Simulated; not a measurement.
# Li4Cd8P2, PBEsol: a self-consistent calculation at fixed positions

Program: an electronic-structure code (development build), plane waves with its own PAW datasets. The cell is a known structure type with other elements put in, at an estimated volume. It was generated, and needn't be a real material.

## Input

Lengths are in Å, energies in eV and positions fractional. Keys for the starting density, mixing and convergence are left out.

```yaml
crystal:
  lattice:
    - [6.129862, 3.742151, 0.0]
    - [6.129862, -3.742151, 0.0]
    - [0.063542, 0.0, -6.277235]
  atoms:
    - { symbol: Li, position: [0.652, 0.946, 0.754] }
    - { symbol: Li, position: [0.054, 0.348, 0.746] }
    - { symbol: Li, position: [0.348, 0.054, 0.246] }
    - { symbol: Li, position: [0.946, 0.652, 0.254] }
    - { symbol: Cd, position: [0.2683, 0.9843, 0.8779] }
    - { symbol: Cd, position: [0.0157, 0.7317, 0.6221] }
    - { symbol: Cd, position: [0.7317, 0.0157, 0.1221] }
    - { symbol: Cd, position: [0.9843, 0.2683, 0.3779] }
    - { symbol: P, position: [0.32837, 0.67163, 0.75] }
    - { symbol: P, position: [0.67163, 0.32837, 0.25] }
    - { symbol: Cd, position: [0.4929, 0.2925, 0.5585] }
    - { symbol: Cd, position: [0.7075, 0.5071, 0.9415] }
    - { symbol: Cd, position: [0.5071, 0.7075, 0.4415] }
    - { symbol: Cd, position: [0.2925, 0.4929, 0.0585] }
kpoints:
  mp_grid: { grid: [3, 3, 3], shift: [0.0, 0.0, 0.5] }
magnetization:
  spin_polarized: false
scf:
  occupations: { method: fermi_dirac }
  lower_state_search: "off"
hamiltonian:
  pseudopotentials: { kind: paw }
  xc: pbesol
total_charge: -2
basis:
  ecutwfc: 420
```

## Result

- Free energy: -67739.1795 eV per cell, -4838.5128 eV per atom (its zero depends on the PAW datasets)
- Energy extrapolated to zero smearing: -67739.1182 eV per cell
- Valence electrons: 184
- k-points at the start of the run: 10
- Spin: not polarised

Electrons near each atom are the smooth valence density's integral over a sphere (radii in Å: Li 1.40, Cd 1.40, P 1.39). The spheres may overlap, only waves up to 11 Å⁻¹ are summed, and the values aren't ionic charges.

| Atom | Electrons |
|---|---|
| Li 1 | 2.96 |
| Li 2 | 2.96 |
| Li 3 | 2.96 |
| Li 4 | 2.96 |
| Cd 5 | 19.02 |
| Cd 6 | 19.02 |
| Cd 7 | 19.02 |
| Cd 8 | 19.02 |
| P 9 | 5.26 |
| P 10 | 5.26 |
| Cd 11 | 18.93 |
| Cd 12 | 18.93 |
| Cd 13 | 18.93 |
| Cd 14 | 18.93 |

Long-wave Fourier components of the smooth valence density, as its integral over the cell times exp(-iG·r), in electrons:

| h k l | d, Å | Re | Im |
|---|---|---|---|
| 0 1 0 | 6.388 | -15.6 | 0.00 |
| 1 0 0 | 6.388 | -15.6 | 0.00 |
| 1 1 0 | 6.130 | 14.1 | 0.00 |
| 0 1 1 | 4.489 | -13.6 | 0.00 |
| 1 0 1 | 4.489 | 13.6 | 0.00 |
| 0 1 -1 | 4.465 | 21.2 | 0.00 |
| 1 0 -1 | 4.465 | -21.2 | 0.00 |
| 1 -1 0 | 3.742 | 0.63 | 0.00 |
| 1 2 0 | 3.587 | -12.4 | 0.00 |
| 2 1 0 | 3.587 | -12.4 | 0.00 |
| 1 -1 1 | 3.214 | 46.6 | 0.00 |
| 1 -1 -1 | 3.214 | -46.6 | 0.00 |
| 0 2 0 | 3.194 | 3.31 | 0.00 |
| 2 0 0 | 3.194 | 3.31 | 0.00 |

This state isn't known to be the ground state.
